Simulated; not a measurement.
# H8Ca4, BLYP: a self-consistent calculation at fixed positions

Program: an electronic-structure code (development build), plane waves with its own PAW datasets. The cell is strained, with displaced atoms. It was generated, and needn't be a real material.

## Input

Lengths are in Å, energies in eV and positions fractional. Keys for the starting density, mixing and convergence are left out.

```yaml
crystal:
  lattice:
    - [6.203297, 0.016182, -0.051903]
    - [0.00978, 3.395825, -0.028781]
    - [-0.059358, -0.054459, 6.619307]
  atoms:
    - { symbol: H, position: [0.351774, 0.263192, 0.423645] }
    - { symbol: H, position: [0.140876, 0.749642, 0.94182] }
    - { symbol: H, position: [0.853827, 0.248994, 0.072044] }
    - { symbol: H, position: [0.653536, 0.755769, 0.574681] }
    - { symbol: Ca, position: [0.235405, 0.262513, 0.112857] }
    - { symbol: Ca, position: [0.258787, 0.743358, 0.613934] }
    - { symbol: Ca, position: [0.748266, 0.259612, 0.39318] }
    - { symbol: Ca, position: [0.752181, 0.737823, 0.893509] }
    - { symbol: H, position: [0.972757, 0.243119, 0.673429] }
    - { symbol: H, position: [0.519859, 0.750792, 0.17175] }
    - { symbol: H, position: [0.480039, 0.2458, 0.827513] }
    - { symbol: H, position: [0.020581, 0.754566, 0.324667] }
kpoints:
  mp_grid: { grid: [3, 5, 3], shift: [0.5, 0.5, 0.5] }
magnetization:
  spin_polarized: false
scf:
  occupations: { method: fermi_dirac }
  lower_state_search: "off"
hamiltonian:
  pseudopotentials: { kind: paw }
  xc: blyp
basis:
  ecutwfc: 420
```

## Result

- Free energy: -7424.8700 eV per cell, -618.7392 eV per atom (its zero depends on the PAW datasets)
- Energy extrapolated to zero smearing: -7424.8700 eV per cell
- Valence electrons: 48
- k-points at the start of the run: 23
- Spin: not polarised

Electrons near each atom are the smooth valence density's integral over a sphere (radii in Å: H 0.66, Ca 1.40). The spheres may overlap, only waves up to 11 Å⁻¹ are summed, and the values aren't ionic charges.

| Atom | Electrons |
|---|---|
| H 1 | 0.71 |
| H 2 | 0.72 |
| H 3 | 0.72 |
| H 4 | 0.72 |
| Ca 5 | 8.52 |
| Ca 6 | 8.47 |
| Ca 7 | 8.50 |
| Ca 8 | 8.51 |
| H 9 | 0.66 |
| H 10 | 0.66 |
| H 11 | 0.66 |
| H 12 | 0.66 |

Long-wave Fourier components of the smooth valence density, as the integral over the cell of the density times exp(-iG·r), in electrons:

| h k l | d, Å | Re | Im |
|---|---|---|---|
| 0 0 1 | 6.618 | 0.14 | -0.08 |
| 1 0 0 | 6.202 | 0.40 | 0.13 |
| 1 0 -1 | 4.565 | 1.45 | 0.56 |
| 1 0 1 | 4.487 | 1.22 | -0.68 |
| 0 1 0 | 3.395 | -1.55 | 0.01 |
| 0 0 2 | 3.309 | 4.94 | -0.32 |
| 2 0 0 | 3.101 | -20.8 | -0.32 |
| 0 1 -1 | 3.042 | 12.9 | 0.20 |
| 0 1 1 | 3.001 | -13.1 | 0.49 |
| 1 1 0 | 2.985 | 0.05 | -0.65 |
| 1 -1 0 | 2.972 | 0.01 | 0.63 |
| 1 0 -2 | 2.941 | 19.5 | 1.11 |
| 1 0 2 | 2.899 | -18.9 | 0.60 |
| 2 0 -1 | 2.827 | 0.75 | -1.01 |

This state isn't known to be the ground state.
